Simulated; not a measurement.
# GeF, r2SCAN: a self-consistent calculation at fixed positions

Program: an electronic-structure code (development build), plane waves with its own PAW datasets. The system is an isolated atom, molecule or cluster in a periodic box.

## Input

Lengths are in Å, energies in eV and positions fractional. Keys for the starting density, mixing and convergence are left out.

```yaml
crystal:
  lattice:
    - [9.267268, 0.0, 0.0]
    - [0.0, 10.040873, 0.0]
    - [0.0, 0.0, 10.233633]
  atoms:
    - { symbol: Ge, position: [0.516966239, 0.438284514, 0.432442394], spin: 1.5 }
    - { symbol: F, position: [0.483033761, 0.561715486, 0.567557606], spin: 1.5 }
kpoints:
  mp_grid: { grid: [1, 1, 1], shift: [0.0, 0.0, 0.0] }
magnetization:
  spin_polarized: true
scf:
  occupations: { method: fermi_dirac, width: 0.02 }
hamiltonian:
  pseudopotentials: { kind: paw }
  xc: r2scan
basis:
  ecutwfc: 500
```

## Result

- Free energy: -5110.2509 eV per cell, -2555.1255 eV per atom (its zero depends on the PAW datasets)
- Energy extrapolated to zero smearing: -5110.2509 eV per cell
- Valence electrons: 21
- k-points at the start of the run: 1
- Spin: collinear
- Total spin moment of the cell: about 1.0 μB

Electrons near each atom are the smooth valence density's integral over a sphere (radii in Å: Ge 1.40, F 0.96). The spheres may overlap, only waves up to 11 Å⁻¹ are summed, and the values aren't ionic charges. The spin moments are the program's own, from other spheres that don't overlap.

| Atom | Electrons | Spin moment, μB |
|---|---|---|
| Ge 1 | 12.60 | 0.12 |
| F 2 | 6.67 | 0.04 |

Long-wave Fourier components of the smooth valence density, as its integral over the cell times exp(-iG·r), in electrons:

| h k l | d, Å | Re | Im |
|---|---|---|---|
| 0 0 1 | 10.234 | -18.4 | -2.50 |
| 0 1 0 | 10.041 | -18.7 | -2.30 |
| 1 0 0 | 9.267 | -20.0 | 0.64 |
| 0 1 1 | 7.167 | 13.4 | 4.19 |
| 0 1 -1 | 7.167 | 19.6 | -0.21 |
| 1 0 1 | 6.869 | 18.3 | 1.73 |
| 1 0 -1 | 6.869 | 16.8 | -2.94 |
| 1 1 0 | 6.810 | 18.8 | 1.61 |
| 1 -1 0 | 6.810 | 17.0 | -2.64 |
| 1 1 1 | 5.670 | -14.3 | -3.51 |
| 1 1 -1 | 5.670 | -18.8 | 0.81 |
| 1 -1 1 | 5.670 | -18.6 | 0.36 |
| 1 -1 -1 | 5.670 | -11.3 | 4.30 |
| 0 0 2 | 5.117 | 12.1 | 3.94 |

This state isn't known to be the ground state.
